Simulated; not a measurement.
# Ti2Mn4O8, PBE: a self-consistent calculation at fixed positions

Program: an electronic-structure code (development build), plane waves with its own PAW datasets. The cell matches entry 9005232 of the Crystallography Open Database, at 1.043 times its volume per atom.

## Input

Lengths are in Å, energies in eV and positions fractional. Keys for the starting density, mixing and convergence are left out.

```yaml
crystal:
  lattice:
    - [0.0, 4.400982, 4.400982]
    - [4.400982, 0.0, 4.400982]
    - [4.400982, 4.400982, 0.0]
  atoms:
    - { symbol: Ti, position: [0.125, 0.125, 0.125] }
    - { symbol: Ti, position: [0.875, 0.875, 0.875] }
    - { symbol: Mn, position: [0.5, 0.5, 0.5] }
    - { symbol: Mn, position: [0.0, 0.5, 0.5] }
    - { symbol: Mn, position: [0.5, 0.5, 0.0] }
    - { symbol: Mn, position: [0.5, 0.0, 0.5] }
    - { symbol: O, position: [0.2611, 0.2611, 0.2611] }
    - { symbol: O, position: [0.2833, 0.7389, 0.7389] }
    - { symbol: O, position: [0.2611, 0.2611, 0.7167] }
    - { symbol: O, position: [0.7389, 0.2833, 0.7389] }
    - { symbol: O, position: [0.7167, 0.2611, 0.2611] }
    - { symbol: O, position: [0.7389, 0.7389, 0.7389] }
    - { symbol: O, position: [0.2611, 0.7167, 0.2611] }
    - { symbol: O, position: [0.7389, 0.7389, 0.2833] }
kpoints:
  mp_grid: { grid: [4, 4, 4], shift: [0.0, 0.0, 0.0] }
magnetization:
  spin_polarized: false
scf:
  occupations: { method: fermi_dirac }
  lower_state_search: "off"
hamiltonian:
  pseudopotentials: { kind: paw }
  xc: pbe
basis:
  ecutwfc: 420
```

## Result

- Free energy: -25134.5947 eV per cell, -1795.3282 eV per atom (its zero depends on the PAW datasets)
- Energy extrapolated to zero smearing: -25134.1542 eV per cell
- Valence electrons: 132
- k-points at the start of the run: 8
- Spin: not polarised

Electrons near each atom are the smooth valence density's integral over a sphere (radii in Å: Ti 1.40, Mn 1.40, O 0.95). The spheres may overlap, only waves up to 11 Å⁻¹ are summed, and the values aren't ionic charges.

| Atom | Electrons |
|---|---|
| Ti 1 | 10.90 |
| Ti 2 | 10.90 |
| Mn 3 | 14.58 |
| Mn 4 | 14.58 |
| Mn 5 | 14.58 |
| Mn 6 | 14.58 |
| O 7 | 5.62 |
| O 8 | 5.62 |
| O 9 | 5.62 |
| O 10 | 5.62 |
| O 11 | 5.62 |
| O 12 | 5.62 |
| O 13 | 5.62 |
| O 14 | 5.62 |

Long-wave Fourier components of the smooth valence density, as its integral over the cell times exp(-iG·r), in electrons:

| h k l | d, Å | Re | Im |
|---|---|---|---|
| 0 0 1 | 5.082 | -16.8 | 0.00 |
| 0 1 0 | 5.082 | -16.8 | 0.00 |
| 1 0 0 | 5.082 | -16.8 | 0.00 |
| 1 1 1 | 5.082 | 16.8 | 0.00 |
| 0 1 -1 | 3.112 | 15.4 | 0.00 |
| 1 0 -1 | 3.112 | 15.4 | 0.00 |
| 1 1 2 | 3.112 | -15.4 | 0.00 |
| 1 -1 0 | 3.112 | 15.4 | 0.00 |
| 1 2 1 | 3.112 | -15.4 | 0.00 |
| 2 1 1 | 3.112 | -15.4 | 0.00 |
| 0 1 2 | 2.654 | -27.3 | 0.00 |
| 0 2 1 | 2.654 | -27.3 | 0.00 |
| 1 0 2 | 2.654 | -27.3 | 0.00 |
| 1 1 -1 | 2.654 | 27.3 | 0.00 |

This state isn't known to be the ground state.
